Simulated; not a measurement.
# Fe3Pd, r2SCAN: a self-consistent calculation at fixed positions

Program: an electronic-structure code (development build), plane waves with its own PAW datasets. The cell is strained, with displaced atoms. It was generated, and needn't be a real material.

## Input

Lengths are in Å, energies in eV and positions fractional. Keys for the starting density, mixing and convergence are left out.

```yaml
crystal:
  lattice:
    - [3.682697, -0.03407, -0.051907]
    - [-0.03407, 3.856658, -0.005701]
    - [-0.051907, -0.005701, 3.611838]
  atoms:
    - { symbol: Fe, position: [0.955465, 0.49214, 0.507296] }
    - { symbol: Fe, position: [0.550519, 0.042882, 0.533666] }
    - { symbol: Fe, position: [0.507651, 0.531392, 0.007304] }
    - { symbol: Pd, position: [0.992462, 0.964778, 0.046302] }
kpoints:
  mp_grid: { grid: [5, 5, 5], shift: [0.5, 0.5, 0.0] }
magnetization:
  spin_polarized: false
scf:
  occupations: { method: fermi_dirac, width: 0.1005 }
  lower_state_search: "off"
hamiltonian:
  pseudopotentials: { kind: paw }
  xc: r2scan
basis:
  ecutwfc: 500
```

## Result

- Free energy: -20439.3079 eV per cell, -5109.8270 eV per atom (its zero depends on the PAW datasets)
- Energy extrapolated to zero smearing: -20439.1645 eV per cell
- Valence electrons: 66
- k-points at the start of the run: 63
- Spin: not polarised

Electrons near each atom are the smooth valence density's integral over a sphere (radii in Å: Fe 1.40, Pd 1.40). The spheres may overlap, only waves up to 11 Å⁻¹ are summed, and the values aren't ionic charges.

| Atom | Electrons |
|---|---|
| Fe 1 | 15.90 |
| Fe 2 | 15.90 |
| Fe 3 | 15.84 |
| Pd 4 | 17.62 |

Long-wave Fourier components of the smooth valence density, as the integral over the cell of the density times exp(-iG·r), in electrons:

| h k l | d, Å | Re | Im |
|---|---|---|---|
| 0 1 0 | 3.856 | 0.22 | 1.45 |
| 1 0 0 | 3.681 | 0.80 | 8.73 |
| 0 0 1 | 3.611 | 0.35 | -1.15 |
| 1 -1 0 | 2.687 | -0.09 | -2.19 |
| 0 1 -1 | 2.640 | -1.41 | 8.32 |
| 1 1 0 | 2.639 | 1.49 | 2.62 |
| 0 1 1 | 2.631 | 1.31 | 6.75 |
| 1 0 -1 | 2.615 | -0.28 | -1.04 |
| 1 0 1 | 2.542 | -1.65 | -9.04 |
| 1 -1 -1 | 2.175 | 34.7 | 6.65 |
| 1 1 -1 | 2.154 | 32.3 | 2.55 |
| 1 -1 1 | 2.137 | 33.4 | -3.35 |
| 1 1 1 | 2.108 | 30.8 | -6.52 |
| 0 2 0 | 1.928 | 28.7 | -3.48 |

This state isn't known to be the ground state. Spin polarisation was switched off, and a magnetic state may lie much lower.
